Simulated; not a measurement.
# Tb, r2SCAN +U: a self-consistent calculation at fixed positions

Program: an electronic-structure code (development build), plane waves with its own PAW datasets. The cell is a known structure type with other elements put in, at an estimated volume. It was generated, and needn't be a real material.

## Input

Lengths are in Å, energies in eV and positions fractional. Keys for the starting density, mixing and convergence are left out.

```yaml
crystal:
  lattice:
    - [-1.876843, 1.876843, 1.876843]
    - [1.876843, -1.876843, 1.876843]
    - [1.876843, 1.876843, -1.876843]
  atoms:
    - { symbol: Tb, position: [0.0, 0.0, 0.0] }
kpoints:
  mp_grid: { grid: [7, 7, 7], shift: [0.5, 0.5, 0.5] }
magnetization:
  spin_polarized: false
scf:
  occupations: { method: fermi_dirac }
hamiltonian:
  pseudopotentials: { kind: paw }
  xc: r2scan
  hubbard:
    projectors: all-electron-ortho-atomic
    sites: [{ species: Tb, l: f, u_eff: 4.75 }]
basis:
  ecutwfc: 500
```

## Result

- Free energy: -9950.2633 eV per cell, -9950.2633 eV per atom (its zero depends on the PAW datasets)
- Energy extrapolated to zero smearing: -9950.2235 eV per cell
- Valence electrons: 19
- k-points at the start of the run: 172 (the crystal's symmetry wasn't imposed)
- Spin: not polarised

Electrons near each atom are the smooth valence density's integral over a sphere (radii in Å: Tb 1.40). The spheres may overlap, only waves up to 11 Å⁻¹ are summed, and the values aren't ionic charges.

| Atom | Electrons |
|---|---|
| Tb 1 | 16.91 |

Eigenvalues of the Hubbard occupation matrices (for one spin):

- Tb 1 4f: 0.02 0.02 0.02 1.00 1.00 1.00 1.00

Long-wave Fourier components of the smooth valence density, as its integral over the cell times exp(-iG·r), in electrons:

| h k l | d, Å | Re | Im |
|---|---|---|---|
| 1 0 -1 | 2.654 | 10.3 | 0.00 |
| 1 -1 0 | 2.654 | 10.3 | 0.00 |
| 0 0 1 | 2.654 | 10.3 | 0.00 |
| 0 1 0 | 2.654 | 10.3 | 0.00 |
| 0 1 -1 | 2.654 | 10.3 | 0.00 |
| 1 0 0 | 2.654 | 10.3 | 0.00 |
| 1 -1 -1 | 1.877 | 7.03 | 0.00 |
| 1 1 -1 | 1.877 | 7.03 | 0.00 |
| 1 -1 1 | 1.877 | 7.03 | 0.00 |
| 0 2 -1 | 1.532 | 4.79 | 0.00 |
| 1 0 -2 | 1.532 | 4.79 | 0.00 |
| 1 1 0 | 1.532 | 4.79 | 0.00 |
| 1 1 -2 | 1.532 | 4.79 | 0.00 |
| 1 -2 0 | 1.532 | 4.79 | 0.00 |

This state isn't known to be the ground state.
